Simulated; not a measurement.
# Ga4CaBaO8, r2SCAN: a self-consistent calculation at fixed positions

Program: an electronic-structure code (development build), plane waves with its own PAW datasets. The cell is a slab in vacuum. It was generated, and needn't be a real material.

## Input

Lengths are in Å, energies in eV and positions fractional. Keys for the starting density, mixing and convergence are left out.

```yaml
crystal:
  lattice:
    - [6.692395, 0.0, 0.0]
    - [2.970015, 9.359757, 0.0]
    - [0.0, 0.0, 11.065488]
  atoms:
    - { symbol: Ga, position: [0.805743, 0.739206, 0.281952] }
    - { symbol: Ga, position: [0.699819, 0.849288, 0.02117] }
    - { symbol: Ga, position: [0.526142, 0.386922, 0.117019] }
    - { symbol: Ga, position: [0.977055, 0.204931, 0.187138] }
    - { symbol: Ca, position: [0.02727, 0.475258, 0.020666] }
    - { symbol: Ba, position: [0.232513, 0.812776, 0.136602] }
    - { symbol: O, position: [0.496811, 0.993837, 0.096781] }
    - { symbol: O, position: [0.863064, 0.710177, 0.121029] }
    - { symbol: O, position: [0.699572, 0.243594, 0.213827] }
    - { symbol: O, position: [0.672337, 0.453126, 0.003205] }
    - { symbol: O, position: [0.017933, 0.380179, 0.218173] }
    - { symbol: O, position: [0.373185, 0.301587, 0.01993] }
    - { symbol: O, position: [0.042342, 0.152145, 0.029765] }
    - { symbol: O, position: [0.343102, 0.53652, 0.207323] }
kpoints:
  mp_grid: { grid: [3, 2, 1], shift: [0.0, 0.5, 0.0] }
magnetization:
  spin_polarized: false
scf:
  occupations: { method: gaussian, width: 0.1332 }
  lower_state_search: "off"
hamiltonian:
  pseudopotentials: { kind: paw }
  xc: r2scan
basis:
  ecutwfc: 500
```

## Result

- Free energy: -27486.0008 eV per cell, -1963.2858 eV per atom (its zero depends on the PAW datasets)
- Energy extrapolated to zero smearing: -27485.9063 eV per cell
- Valence electrons: 120
- k-points at the start of the run: 3
- Spin: not polarised

Electrons near each atom are the smooth valence density's integral over a sphere (radii in Å: Ga 1.40, Ca 1.40, Ba 1.40, O 0.95). The spheres may overlap, only waves up to 11 Å⁻¹ are summed, and the values aren't ionic charges.

| Atom | Electrons |
|---|---|
| Ga 1 | 11.99 |
| Ga 2 | 12.45 |
| Ga 3 | 13.18 |
| Ga 4 | 12.94 |
| Ca 5 | 8.35 |
| Ba 6 | 7.29 |
| O 7 | 5.46 |
| O 8 | 5.74 |
| O 9 | 5.65 |
| O 10 | 5.53 |
| O 11 | 5.50 |
| O 12 | 5.47 |
| O 13 | 5.44 |
| O 14 | 5.52 |

Long-wave Fourier components of the smooth valence density, as the integral over the cell of the density times exp(-iG·r), in electrons:

| h k l | d, Å | Re | Im |
|---|---|---|---|
| 0 0 1 | 11.066 | 70.0 | -68.6 |
| 0 1 0 | 9.360 | -14.9 | -6.56 |
| 0 1 1 | 7.146 | -10.7 | -0.31 |
| 0 1 -1 | 7.146 | -3.82 | -17.9 |
| 1 0 0 | 6.379 | 6.44 | 20.7 |
| 1 1 0 | 6.219 | -11.3 | 0.80 |
| 0 0 2 | 5.533 | 3.99 | -48.7 |
| 1 0 1 | 5.526 | 8.05 | -1.12 |
| 1 0 -1 | 5.526 | -14.9 | 15.3 |
| 1 1 1 | 5.421 | -6.30 | -0.50 |
| 1 1 -1 | 5.421 | -7.02 | 0.36 |
| 0 1 2 | 4.763 | -8.98 | 3.45 |
| 0 1 -2 | 4.763 | 14.0 | -3.50 |
| 0 2 0 | 4.680 | -19.7 | 21.5 |

This state isn't known to be the ground state.
